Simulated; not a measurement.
# O6CoReSr2, r2SCAN0: a self-consistent calculation at fixed positions

Program: an electronic-structure code (development build), plane waves with its own PAW datasets. The cell is strained, with displaced atoms. It was generated, and needn't be a real material.

## Input

Lengths are in Å, energies in eV and positions fractional. Keys for the starting density, mixing and convergence are left out.

```yaml
crystal:
  lattice:
    - [0.079697, 5.400584, -0.064366]
    - [5.578893, 0.079697, -0.025612]
    - [2.847599, 2.786141, -3.907003]
  atoms:
    - { symbol: O, position: [0.230132, 0.294521, 0.996028] }
    - { symbol: O, position: [0.279259, 0.757901, 0.996069] }
    - { symbol: O, position: [0.794474, 0.712781, 0.982116] }
    - { symbol: O, position: [0.700646, 0.205617, 0.019741] }
    - { symbol: Co, position: [0.003947, 0.037002, 0.972696] }
    - { symbol: Re, position: [0.487221, 0.50014, 0.001816] }
    - { symbol: Sr, position: [0.755588, 0.238977, 0.512432] }
    - { symbol: Sr, position: [0.245228, 0.765374, 0.499245] }
    - { symbol: O, position: [0.283989, 0.262751, 0.457634] }
    - { symbol: O, position: [0.723352, 0.763262, 0.5278] }
kpoints:
  mp_grid: { grid: [3, 2, 3], shift: [0, 0, 0] }
magnetization:
  spin_polarized: false
scf:
  occupations: { method: fermi_dirac }
hamiltonian:
  pseudopotentials: { kind: paw }
  xc: r2scan0
basis:
  ecutwfc: 500
```

## Result

The hybrid ran on the mesh above. Its free energy and density were then corrected to a 4×4×5 mesh, by adding the change that an r2SCAN run showed between the two meshes.

- Free energy: -26528.8164 eV per cell, -2652.8816 eV per atom (its zero depends on the PAW datasets)
- Valence electrons: 88
- k-points at the start of the run: 10
- Spin: not polarised

Electrons near each atom are the smooth valence density's integral over a sphere (radii in Å: O 0.95, Co 1.39, Re 1.40, Sr 1.40). The spheres may overlap, only waves up to 11 Å⁻¹ are summed, and the values aren't ionic charges.

| Atom | Electrons |
|---|---|
| O 1 | 5.88 |
| O 2 | 5.90 |
| O 3 | 5.77 |
| O 4 | 5.87 |
| Co 5 | 17.00 |
| Re 6 | 15.41 |
| Sr 7 | 8.07 |
| Sr 8 | 8.09 |
| O 9 | 5.92 |
| O 10 | 5.86 |

Long-wave Fourier components of the smooth valence density, as its integral over the cell times exp(-iG·r), in electrons:

| h k l | d, Å | Re | Im |
|---|---|---|---|
| 0 1 1 | 4.540 | -1.63 | -0.76 |
| 0 1 0 | 4.502 | 3.35 | -3.01 |
| 1 0 1 | 4.474 | 2.02 | 1.41 |
| 1 0 0 | 4.376 | 1.67 | -1.39 |
| 1 1 1 | 3.936 | 21.3 | 1.13 |
| 0 0 1 | 3.861 | 22.3 | 2.43 |
| 1 -1 0 | 3.824 | 20.4 | 4.11 |
| 1 1 2 | 2.789 | 19.2 | 1.15 |
| 0 2 1 | 2.788 | 20.0 | -6.82 |
| 1 -1 1 | 2.732 | 17.2 | 4.82 |
| 1 1 0 | 2.724 | 17.6 | 0.55 |
| 1 -1 -1 | 2.703 | 18.1 | 0.47 |
| 2 0 1 | 2.699 | 19.5 | 2.24 |
| 1 2 2 | 2.398 | 9.26 | -1.11 |

This state isn't known to be the ground state.
